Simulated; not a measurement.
# Ba2F2Zn2Sb2, ωPBEh: a self-consistent calculation at fixed positions

Program: an electronic-structure code (development build), plane waves with its own PAW datasets. The cell matches entry 7203813 of the Crystallography Open Database, at 1.020 times its volume per atom.

## Input

Lengths are in Å, energies in eV and positions fractional. Keys for the starting density, mixing and convergence are left out.

```yaml
crystal:
  lattice:
    - [4.466985, 0.0, 0.0]
    - [0.0, 4.466985, 0.0]
    - [0.0, 0.0, 9.842001]
  atoms:
    - { symbol: Ba, position: [0.75, 0.75, 0.35079] }
    - { symbol: Ba, position: [0.25, 0.25, 0.64921] }
    - { symbol: F, position: [0.25, 0.75, 0.5] }
    - { symbol: F, position: [0.75, 0.25, 0.5] }
    - { symbol: Zn, position: [0.25, 0.75, 0.0] }
    - { symbol: Zn, position: [0.75, 0.25, 0.0] }
    - { symbol: Sb, position: [0.25, 0.25, 0.16604] }
    - { symbol: Sb, position: [0.75, 0.75, 0.83396] }
kpoints:
  mp_grid: { grid: [3, 3, 1], shift: [0, 0, 0] }
magnetization:
  spin_polarized: false
scf:
  occupations: { method: fermi_dirac }
hamiltonian:
  pseudopotentials: { kind: paw }
  xc: wpbeh
basis:
  ecutwfc: 420
```

## Result

The hybrid ran on the mesh above. Its free energy and density were then corrected to a 4×4×2 mesh, by adding the change that a PBE run showed between the two meshes.

- Free energy: -33136.0083 eV per cell, -4142.0010 eV per atom (its zero depends on the PAW datasets)
- Valence electrons: 88
- k-points at the start of the run: 3
- Spin: not polarised

Electrons near each atom are the smooth valence density's integral over a sphere (radii in Å: Ba 1.40, F 0.96, Zn 1.40, Sb 1.40). The spheres may overlap, only waves up to 11 Å⁻¹ are summed, and the values aren't ionic charges.

| Atom | Electrons |
|---|---|
| Ba 1 | 7.33 |
| Ba 2 | 7.33 |
| F 3 | 6.73 |
| F 4 | 6.73 |
| Zn 5 | 11.15 |
| Zn 6 | 11.15 |
| Sb 7 | 13.21 |
| Sb 8 | 13.21 |

Long-wave Fourier components of the smooth valence density, as its integral over the cell times exp(-iG·r), in electrons:

| h k l | d, Å | Re | Im |
|---|---|---|---|
| 0 0 1 | 9.842 | 13.1 | 0.00 |
| 0 0 2 | 4.921 | 17.8 | 0.00 |
| 0 1 1 | 4.068 | -10.7 | 0.00 |
| 0 1 -1 | 4.068 | 10.7 | 0.00 |
| 1 0 1 | 4.068 | -10.7 | 0.00 |
| 1 0 -1 | 4.068 | 10.7 | 0.00 |
| 0 1 2 | 3.308 | -24.4 | 0.00 |
| 0 1 -2 | 3.308 | 24.4 | 0.00 |
| 1 0 2 | 3.308 | -24.4 | 0.00 |
| 1 0 -2 | 3.308 | 24.4 | 0.00 |
| 0 0 3 | 3.281 | -5.55 | 0.00 |
| 1 1 0 | 3.159 | 2.71 | 0.00 |
| 1 -1 0 | 3.159 | -2.71 | 0.00 |
| 1 1 1 | 3.007 | 0.87 | 0.00 |

This state isn't known to be the ground state.
